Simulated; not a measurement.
# Pt4Os, a composed functional: a self-consistent calculation at fixed positions

Program: an electronic-structure code (development build), plane waves with its own PAW datasets. The cell is a crystal's, with a point defect. It was generated, and needn't be a real material.

## Input

Lengths are in Å, energies in eV and positions fractional. Keys for the starting density, mixing and convergence are left out.

```yaml
crystal:
  lattice:
    - [-0.053515, 3.410787, 3.42542]
    - [3.449576, -0.082634, 3.454539]
    - [3.401372, 3.391701, -0.034429]
  atoms:
    - { symbol: Pt, position: [0.623099, 0.635627, 0.633743] }
    - { symbol: Pt, position: [0.118563, 0.625175, 0.638549] }
    - { symbol: Pt, position: [0.61342, 0.635074, 0.118612] }
    - { symbol: Pt, position: [0.615396, 0.125571, 0.629075] }
    - { symbol: Os, position: [0.007296, 0.999278, 0.987963] }
kpoints:
  mp_grid: { grid: [5, 5, 5], shift: [0.5, 0.0, 0.5] }
magnetization:
  spin_polarized: false
scf:
  occupations: { method: fermi_dirac }
  lower_state_search: "off"
hamiltonian:
  pseudopotentials: { kind: paw }
  xc: { exchange: r2scan, correlation: pbe }
basis:
  ecutwfc: 500
```

## Result

- Free energy: -61528.5461 eV per cell, -12305.7092 eV per atom (its zero depends on the PAW datasets)
- Energy extrapolated to zero smearing: -61528.4262 eV per cell
- Valence electrons: 88
- k-points at the start of the run: 63
- Spin: not polarised

Electrons near each atom are the smooth valence density's integral over a sphere (radii in Å: Pt 1.40, Os 1.40). The spheres may overlap, only waves up to 11 Å⁻¹ are summed, and the values aren't ionic charges.

| Atom | Electrons |
|---|---|
| Pt 1 | 17.89 |
| Pt 2 | 17.75 |
| Pt 3 | 17.81 |
| Pt 4 | 17.71 |
| Os 5 | 14.58 |

Long-wave Fourier components of the smooth valence density, as its integral over the cell times exp(-iG·r), in electrons:

| h k l | d, Å | Re | Im |
|---|---|---|---|
| 0 1 0 | 4.046 | -6.25 | 20.2 |
| 1 0 0 | 4.001 | -8.42 | 17.3 |
| 0 0 1 | 3.971 | -5.49 | 21.5 |
| 1 1 1 | 3.918 | -6.07 | -19.6 |
| 1 1 0 | 3.457 | 8.48 | -0.45 |
| 0 1 1 | 3.451 | 8.28 | 0.96 |
| 1 0 1 | 3.441 | 9.24 | 0.23 |
| 1 -1 0 | 2.474 | 7.08 | 0.58 |
| 0 1 -1 | 2.462 | 7.10 | 0.83 |
| 1 0 -1 | 2.445 | 7.01 | -0.92 |
| 1 2 1 | 2.440 | 7.16 | 1.06 |
| 2 1 1 | 2.417 | 6.92 | 2.64 |
| 1 1 2 | 2.401 | 6.92 | 0.35 |
| 1 -1 1 | 2.104 | 16.1 | -8.95 |

This state isn't known to be the ground state.
